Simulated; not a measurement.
# Ir8Ni2Na2, PBE: a self-consistent calculation at fixed positions

Program: an electronic-structure code (development build), plane waves with its own PAW datasets. The cell is a known structure type with other elements put in, at an estimated volume. It was generated, and needn't be a real material.

## Input

Lengths are in Å, energies in eV and positions fractional. Keys for the starting density, mixing and convergence are left out.

```yaml
crystal:
  lattice:
    - [3.781603, 0.0, 0.0]
    - [1.890802, -7.072428, 0.0]
    - [0.0, 0.0, -6.106734]
  atoms:
    - { symbol: Ir, position: [0.5, 0.0, 0.0] }
    - { symbol: Ir, position: [0.5, 0.0, 0.5] }
    - { symbol: Ir, position: [0.316, 0.368, 0.949] }
    - { symbol: Ir, position: [0.684, 0.632, 0.449] }
    - { symbol: Ir, position: [0.684, 0.632, 0.051] }
    - { symbol: Ir, position: [0.316, 0.368, 0.551] }
    - { symbol: Ni, position: [0.774, 0.452, 0.75] }
    - { symbol: Ni, position: [0.226, 0.548, 0.25] }
    - { symbol: Na, position: [0.119, 0.762, 0.75] }
    - { symbol: Na, position: [0.881, 0.238, 0.25] }
    - { symbol: Ir, position: [0.927, 0.146, 0.75] }
    - { symbol: Ir, position: [0.073, 0.854, 0.25] }
kpoints:
  mp_grid: { grid: [5, 3, 3], shift: [0.5, 0.0, 0.5] }
magnetization:
  spin_polarized: false
scf:
  occupations: { method: fermi_dirac }
  lower_state_search: "off"
hamiltonian:
  pseudopotentials: { kind: paw }
  xc: pbe
basis:
  ecutwfc: 420
```

## Result

- Free energy: -110125.1644 eV per cell, -9177.0970 eV per atom (its zero depends on the PAW datasets)
- Energy extrapolated to zero smearing: -110124.9086 eV per cell
- Valence electrons: 190
- k-points at the start of the run: 16
- Spin: not polarised

Electrons near each atom are the smooth valence density's integral over a sphere (radii in Å: Ir 1.40, Ni 1.38, Na 1.40). The spheres may overlap, only waves up to 11 Å⁻¹ are summed, and the values aren't ionic charges.

| Atom | Electrons |
|---|---|
| Ir 1 | 16.04 |
| Ir 2 | 16.04 |
| Ir 3 | 16.50 |
| Ir 4 | 16.50 |
| Ir 5 | 16.50 |
| Ir 6 | 16.50 |
| Ni 7 | 19.53 |
| Ni 8 | 19.53 |
| Na 9 | 8.77 |
| Na 10 | 8.77 |
| Ir 11 | 16.32 |
| Ir 12 | 16.32 |

Long-wave Fourier components of the smooth valence density, as its integral over the cell times exp(-iG·r), in electrons:

| h k l | d, Å | Re | Im |
|---|---|---|---|
| 0 1 0 | 7.072 | -23.2 | 0.00 |
| 0 1 1 | 4.622 | 27.5 | 0.00 |
| 0 1 -1 | 4.622 | -27.5 | 0.00 |
| 1 0 0 | 3.653 | -6.19 | 0.00 |
| 1 1 0 | 3.653 | -6.19 | 0.00 |
| 0 2 0 | 3.536 | 22.8 | 0.00 |
| 1 0 1 | 3.135 | -15.4 | 0.00 |
| 1 0 -1 | 3.135 | 15.4 | 0.00 |
| 1 1 1 | 3.135 | 15.4 | 0.00 |
| 1 1 -1 | 3.135 | -15.4 | 0.00 |
| 0 2 1 | 3.060 | -10.9 | 0.00 |
| 0 2 -1 | 3.060 | 10.9 | 0.00 |
| 0 0 2 | 3.053 | -8.50 | 0.00 |
| 1 -1 0 | 2.950 | 1.22 | 0.00 |

This state isn't known to be the ground state.
